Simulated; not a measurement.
# CrRb2F6, a composed functional: a self-consistent calculation at fixed positions

Program: an electronic-structure code (development build), plane waves with its own PAW datasets. The cell matches entry 1541454 of the Crystallography Open Database, at 1.017 times its volume per atom.

## Input

Lengths are in Å, energies in eV and positions fractional. Keys for the starting density, mixing and convergence are left out.

```yaml
crystal:
  lattice:
    - [0.0, 4.285163, 4.285163]
    - [4.285163, 0.0, 4.285163]
    - [4.285163, 4.285163, 0.0]
  atoms:
    - { symbol: Cr, position: [0.0, 0.0, 0.0] }
    - { symbol: Rb, position: [0.25, 0.25, 0.25] }
    - { symbol: Rb, position: [0.75, 0.75, 0.75] }
    - { symbol: F, position: [0.798, 0.202, 0.202] }
    - { symbol: F, position: [0.202, 0.798, 0.202] }
    - { symbol: F, position: [0.202, 0.798, 0.798] }
    - { symbol: F, position: [0.798, 0.202, 0.798] }
    - { symbol: F, position: [0.202, 0.202, 0.798] }
    - { symbol: F, position: [0.798, 0.798, 0.202] }
kpoints:
  mp_grid: { grid: [4, 4, 4], shift: [0.0, 0.0, 0.0] }
magnetization:
  spin_polarized: false
scf:
  occupations: { method: methfessel_paxton, width: 0.1926 }
  lower_state_search: "off"
hamiltonian:
  pseudopotentials: { kind: paw }
  xc:
    exchange: { pbe: { weight: 1.0, kappa: 1.084, mu: 0.151 } }
    correlation: pbesol
basis:
  ecutwfc: 420
```

## Result

- Free energy: -14660.8548 eV per cell, -1628.9839 eV per atom (its zero depends on the PAW datasets)
- Energy extrapolated to zero smearing: -14660.8221 eV per cell
- Valence electrons: 74
- k-points at the start of the run: 8
- Spin: not polarised

Electrons near each atom are the smooth valence density's integral over a sphere (radii in Å: Cr 1.40, Rb 1.40, F 0.96). The spheres may overlap, only waves up to 11 Å⁻¹ are summed, and the values aren't ionic charges.

| Atom | Electrons |
|---|---|
| Cr 1 | 17.16 |
| Rb 2 | 7.45 |
| Rb 3 | 7.45 |
| F 4 | 6.77 |
| F 5 | 6.77 |
| F 6 | 6.77 |
| F 7 | 6.77 |
| F 8 | 6.77 |
| F 9 | 6.77 |

Long-wave Fourier components of the smooth valence density, as its integral over the cell times exp(-iG·r), in electrons:

| h k l | d, Å | Re | Im |
|---|---|---|---|
| 0 0 1 | 4.948 | 23.0 | 0.00 |
| 0 1 0 | 4.948 | 23.0 | 0.00 |
| 1 0 0 | 4.948 | 23.0 | 0.00 |
| 1 1 1 | 4.948 | 23.0 | 0.00 |
| 0 1 1 | 4.285 | 14.0 | 0.00 |
| 1 0 1 | 4.285 | 14.0 | 0.00 |
| 1 1 0 | 4.285 | 14.0 | 0.00 |
| 0 1 -1 | 3.030 | 10.5 | 0.00 |
| 1 0 -1 | 3.030 | 10.5 | 0.00 |
| 1 1 2 | 3.030 | 10.5 | 0.00 |
| 1 -1 0 | 3.030 | 10.5 | 0.00 |
| 1 2 1 | 3.030 | 10.5 | 0.00 |
| 2 1 1 | 3.030 | 10.5 | 0.00 |
| 0 1 2 | 2.584 | 6.33 | 0.00 |

This state isn't known to be the ground state.
